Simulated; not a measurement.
# B2Na2P4K4, PBE: a self-consistent calculation at fixed positions

Program: an electronic-structure code (development build), plane waves with its own PAW datasets. The cell matches entry 8103457 of the Crystallography Open Database, at 0.987 times its volume per atom.

## Input

Lengths are in Å, energies in eV and positions fractional. Keys for the starting density, mixing and convergence are left out.

```yaml
crystal:
  lattice:
    - [0.0, 4.981771, 0.0]
    - [6.253925, -2.490886, 0.0]
    - [-0.063498, 2.490886, -10.327087]
  atoms:
    - { symbol: B, position: [0.5, 0.0, 0.0] }
    - { symbol: Na, position: [0.29713, 0.46063, 0.86637] }
    - { symbol: Na, position: [0.70287, 0.53937, 0.13363] }
    - { symbol: P, position: [0.46684, 0.30779, 0.37411] }
    - { symbol: P, position: [0.53316, 0.69221, 0.62589] }
    - { symbol: K, position: [0.01732, 0.8547, 0.82006] }
    - { symbol: K, position: [0.98268, 0.1453, 0.17994] }
    - { symbol: B, position: [0.5, 0.5, 0.5] }
    - { symbol: P, position: [0.33593, 0.76023, 0.08837] }
    - { symbol: P, position: [0.66407, 0.23977, 0.91163] }
    - { symbol: K, position: [0.17723, 0.7629, 0.40844] }
    - { symbol: K, position: [0.82277, 0.2371, 0.59156] }
kpoints:
  mp_grid: { grid: [4, 3, 2], shift: [0.0, 0.5, 0.5] }
magnetization:
  spin_polarized: false
scf:
  occupations: { method: fermi_dirac }
  lower_state_search: "off"
hamiltonian:
  pseudopotentials: { kind: paw }
  xc: pbe
basis:
  ecutwfc: 420
```

## Result

- Free energy: -12463.4296 eV per cell, -1038.6191 eV per atom (its zero depends on the PAW datasets)
- Energy extrapolated to zero smearing: -12463.4296 eV per cell
- Valence electrons: 80
- k-points at the start of the run: 12
- Spin: not polarised

Electrons near each atom are the smooth valence density's integral over a sphere (radii in Å: B 1.15, Na 1.40, P 1.39, K 1.40). The spheres may overlap, only waves up to 11 Å⁻¹ are summed, and the values aren't ionic charges.

| Atom | Electrons |
|---|---|
| B 1 | 3.10 |
| Na 2 | 8.30 |
| Na 3 | 8.30 |
| P 4 | 4.72 |
| P 5 | 4.72 |
| K 6 | 7.83 |
| K 7 | 7.83 |
| B 8 | 3.11 |
| P 9 | 4.74 |
| P 10 | 4.74 |
| K 11 | 7.84 |
| K 12 | 7.84 |

Long-wave Fourier components of the smooth valence density, as the integral over the cell of the density times exp(-iG·r), in electrons:

| h k l | d, Å | Re | Im |
|---|---|---|---|
| 0 0 1 | 10.327 | 5.94 | 0.00 |
| 0 1 0 | 6.254 | -7.82 | 0.00 |
| 0 1 -1 | 5.364 | 0.33 | 0.00 |
| 0 1 1 | 5.335 | -1.14 | 0.00 |
| 0 0 2 | 5.163 | 3.02 | 0.00 |
| 1 -1 1 | 4.518 | 0.24 | 0.00 |
| 1 0 0 | 4.518 | 0.24 | 0.00 |
| 1 0 1 | 4.514 | 0.95 | 0.00 |
| 1 -1 0 | 4.514 | 0.95 | 0.00 |
| 0 1 -2 | 3.994 | 1.67 | 0.00 |
| 0 1 2 | 3.970 | -7.03 | 0.00 |
| 1 0 -1 | 3.845 | -2.95 | 0.00 |
| 1 -1 2 | 3.845 | -2.95 | 0.00 |
| 1 0 2 | 3.837 | 11.8 | 0.00 |

This state isn't known to be the ground state.
